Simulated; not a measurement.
# ZrS, a composed functional: a self-consistent calculation at fixed positions

Program: an electronic-structure code (development build), plane waves with its own PAW datasets. The cell matches entry 9008781 of the Crystallography Open Database, at 1.016 times its volume per atom.

## Input

Lengths are in Å, energies in eV and positions fractional. Keys for the starting density, mixing and convergence are left out.

```yaml
crystal:
  lattice:
    - [0.0, 2.639052, 2.639052]
    - [2.639052, 0.0, 2.639052]
    - [2.639052, 2.639052, 0.0]
  atoms:
    - { symbol: Zr, position: [0.0, 0.0, 0.0] }
    - { symbol: S, position: [0.5, 0.5, 0.5] }
kpoints:
  mp_grid: { grid: [4, 4, 4], shift: [0, 0, 0] }
magnetization:
  spin_polarized: false
scf:
  occupations: { method: gaussian, width: 0.015 }
hamiltonian:
  pseudopotentials: { kind: paw }
  xc:
    exchange: pbe
    correlation: pbe
    exx: { coeff: 0.236, omega: 0.108 }
basis:
  ecutwfc: 420
```

## Result

The hybrid ran on the mesh above. Its free energy and density were then corrected to a 6×6×6 mesh, by adding the change that a PBE run showed between the two meshes.

- Free energy: -5091.2885 eV per cell, -2545.6443 eV per atom (its zero depends on the PAW datasets)
- Valence electrons: 18
- k-points at the start of the run: 8
- Spin: not polarised

Electrons near each atom are the smooth valence density's integral over a sphere (radii in Å: Zr 1.40, S 1.32). The spheres may overlap, only waves up to 11 Å⁻¹ are summed, and the values aren't ionic charges.

| Atom | Electrons |
|---|---|
| Zr 1 | 10.01 |
| S 2 | 5.64 |

Long-wave Fourier components of the smooth valence density, as its integral over the cell times exp(-iG·r), in electrons:

| h k l | d, Å | Re | Im |
|---|---|---|---|
| 0 0 1 | 3.047 | 3.27 | 0.00 |
| 0 1 0 | 3.047 | 3.27 | 0.00 |
| 1 0 0 | 3.047 | 3.27 | 0.00 |
| 1 1 1 | 3.047 | 3.27 | 0.00 |
| 0 1 1 | 2.639 | 6.97 | 0.00 |
| 1 0 1 | 2.639 | 6.97 | 0.00 |
| 1 1 0 | 2.639 | 6.97 | 0.00 |
| 0 1 -1 | 1.866 | 3.27 | 0.00 |
| 1 0 -1 | 1.866 | 3.27 | 0.00 |
| 1 1 2 | 1.866 | 3.27 | 0.00 |
| 1 2 1 | 1.866 | 3.27 | 0.00 |
| 1 -1 0 | 1.866 | 3.27 | 0.00 |
| 2 1 1 | 1.866 | 3.27 | 0.00 |
| 1 1 -1 | 1.591 | 1.70 | 0.00 |

This state isn't known to be the ground state.
